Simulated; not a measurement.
# Zn2Cl4Al3Li3Si3, a composed functional: a self-consistent calculation at fixed positions

Program: an electronic-structure code (development build), plane waves with its own PAW datasets. The cell is a stack of two films. It was generated, and needn't be a real material.

## Input

Lengths are in Å, energies in eV and positions fractional. Keys for the starting density, mixing and convergence are left out.

```yaml
crystal:
  lattice:
    - [4.072335, 0.091922, 0.062027]
    - [2.115772, 3.602123, 0.000561]
    - [0.357651, -0.202756, 22.894494]
  atoms:
    - { symbol: Zn, position: [0.198868, 0.8578, 0.114993] }
    - { symbol: Zn, position: [0.975361, 0.39682, 0.339653] }
    - { symbol: Cl, position: [0.554774, 0.16991, 0.062222] }
    - { symbol: Cl, position: [0.138417, 0.858975, 0.278365] }
    - { symbol: Cl, position: [0.903902, 0.500655, 0.167927] }
    - { symbol: Cl, position: [0.707091, 0.088006, 0.406265] }
    - { symbol: Al, position: [0.702801, 0.068172, 0.515984] }
    - { symbol: Al, position: [0.091897, 0.310186, 0.692864] }
    - { symbol: Al, position: [0.454753, 0.708963, 0.859054] }
    - { symbol: Li, position: [0.442772, 0.747393, 0.600853] }
    - { symbol: Li, position: [0.845805, 0.959508, 0.765754] }
    - { symbol: Li, position: [0.062735, 0.394891, 0.941038] }
    - { symbol: Si, position: [0.139504, 0.337452, 0.569714] }
    - { symbol: Si, position: [0.409873, 0.744441, 0.714826] }
    - { symbol: Si, position: [0.724958, 0.049818, 0.895152] }
kpoints:
  mp_grid: { grid: [5, 5, 1], shift: [0.0, 0.5, 0.5] }
magnetization:
  spin_polarized: false
scf:
  occupations: { method: gaussian, width: 0.0294 }
  lower_state_search: "off"
hamiltonian:
  pseudopotentials: { kind: paw }
  xc: { exchange: { rpbe: 0.5, b88: 0.5 }, correlation: vwn5 }
basis:
  ecutwfc: 420
```

## Result

- Free energy: -15374.6347 eV per cell, -1024.9756 eV per atom (its zero depends on the PAW datasets)
- Energy extrapolated to zero smearing: -15374.6332 eV per cell
- Valence electrons: 82
- k-points at the start of the run: 13
- Spin: not polarised

Electrons near each atom are the smooth valence density's integral over a sphere (radii in Å: Zn 1.40, Cl 1.28, Al 1.40, Li 1.40, Si 1.40). The spheres may overlap, only waves up to 11 Å⁻¹ are summed, and the values aren't ionic charges.

| Atom | Electrons |
|---|---|
| Zn 1 | 10.75 |
| Zn 2 | 10.82 |
| Cl 3 | 6.21 |
| Cl 4 | 6.19 |
| Cl 5 | 6.20 |
| Cl 6 | 6.22 |
| Al 7 | 1.96 |
| Al 8 | 2.35 |
| Al 9 | 2.05 |
| Li 10 | 3.00 |
| Li 11 | 2.84 |
| Li 12 | 2.64 |
| Si 13 | 3.40 |
| Si 14 | 3.66 |
| Si 15 | 3.43 |

Long-wave Fourier components of the smooth valence density, as its integral over the cell times exp(-iG·r), in electrons:

| h k l | d, Å | Re | Im |
|---|---|---|---|
| 0 0 1 | 22.884 | 2.68 | -18.3 |
| 0 0 2 | 11.442 | -5.83 | -3.71 |
| 0 0 3 | 7.628 | 4.28 | -10.0 |
| 0 0 4 | 5.721 | -19.8 | -9.91 |
| 0 0 5 | 4.577 | -13.8 | 15.1 |
| 0 0 6 | 3.814 | -5.80 | 2.52 |
| 1 1 0 | 3.601 | 2.35 | -4.54 |
| 1 1 1 | 3.568 | 0.38 | 1.19 |
| 0 1 0 | 3.553 | 4.00 | -0.33 |
| 1 1 -1 | 3.547 | 10.1 | 3.86 |
| 0 1 -1 | 3.521 | 5.76 | 2.69 |
| 0 1 1 | 3.501 | 3.21 | 7.12 |
| 1 0 0 | 3.463 | 12.8 | -2.78 |
| 1 1 2 | 3.454 | -5.35 | 0.25 |

This state isn't known to be the ground state.
